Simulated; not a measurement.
# V2Si2Co, r2SCAN: a self-consistent calculation at fixed positions

Program: an electronic-structure code (development build), plane waves with its own PAW datasets. The system is an isolated atom, molecule or cluster in a periodic box.

## Input

Lengths are in Å, energies in eV and positions fractional. Keys for the starting density, mixing and convergence are left out.

```yaml
crystal:
  lattice:
    - [13.277298, 0.0, 0.0]
    - [0.0, 13.386648, 0.0]
    - [0.0, 0.0, 14.737988]
  atoms:
    - { symbol: V, position: [0.571596122, 0.460914056, 0.458828583], spin: 2 }
    - { symbol: Si, position: [0.576421047, 0.56112201, 0.595975598] }
    - { symbol: V, position: [0.466048312, 0.420118932, 0.618402178], spin: 2 }
    - { symbol: Co, position: [0.423578953, 0.576257488, 0.524214742], spin: 3 }
    - { symbol: Si, position: [0.46677047, 0.579881068, 0.381597822] }
kpoints:
  mp_grid: { grid: [1, 1, 1], shift: [0.0, 0.0, 0.0] }
magnetization:
  spin_polarized: true
scf:
  occupations: { method: fermi_dirac }
hamiltonian:
  pseudopotentials: { kind: paw }
  xc: r2scan
basis:
  ecutwfc: 500
```

## Result

- Free energy: -12232.6183 eV per cell, -2446.5237 eV per atom (its zero depends on the PAW datasets)
- Energy extrapolated to zero smearing: -12232.5971 eV per cell
- Valence electrons: 51
- k-points at the start of the run: 1
- Spin: collinear
- Total spin moment of the cell: about 1.0 μB

Electrons near each atom are the smooth valence density's integral over a sphere (radii in Å: V 1.40, Si 1.40, Co 1.39). The spheres may overlap, only waves up to 11 Å⁻¹ are summed, and the values aren't ionic charges. The spin moments are the program's own, from other spheres that don't overlap.

| Atom | Electrons | Spin moment, μB |
|---|---|---|
| V 1 | 11.97 | 2.35 |
| Si 2 | 3.22 | -0.03 |
| V 3 | 11.86 | -2.64 |
| Co 4 | 16.50 | 1.66 |
| Si 5 | 3.15 | -0.10 |

Long-wave Fourier components of the smooth valence density, as its integral over the cell times exp(-iG·r), in electrons:

| h k l | d, Å | Re | Im |
|---|---|---|---|
| 0 0 1 | 14.738 | -44.1 | 7.35 |
| 0 1 0 | 13.387 | -45.0 | 2.08 |
| 1 0 0 | 13.277 | -45.5 | -3.91 |
| 0 1 1 | 9.909 | 41.5 | -8.94 |
| 0 1 -1 | 9.909 | 36.6 | 3.49 |
| 1 0 1 | 9.865 | 41.9 | -3.43 |
| 1 0 -1 | 9.865 | 36.6 | 10.3 |
| 1 1 0 | 9.427 | 43.3 | 1.64 |
| 1 -1 0 | 9.427 | 36.9 | 4.24 |
| 1 1 1 | 7.941 | -43.1 | 4.11 |
| 1 1 -1 | 7.941 | -33.2 | -5.28 |
| 1 -1 1 | 7.941 | -31.3 | 2.37 |
| 1 -1 -1 | 7.941 | -31.4 | -11.5 |
| 0 0 2 | 7.369 | 28.2 | -10.5 |

This state isn't known to be the ground state.
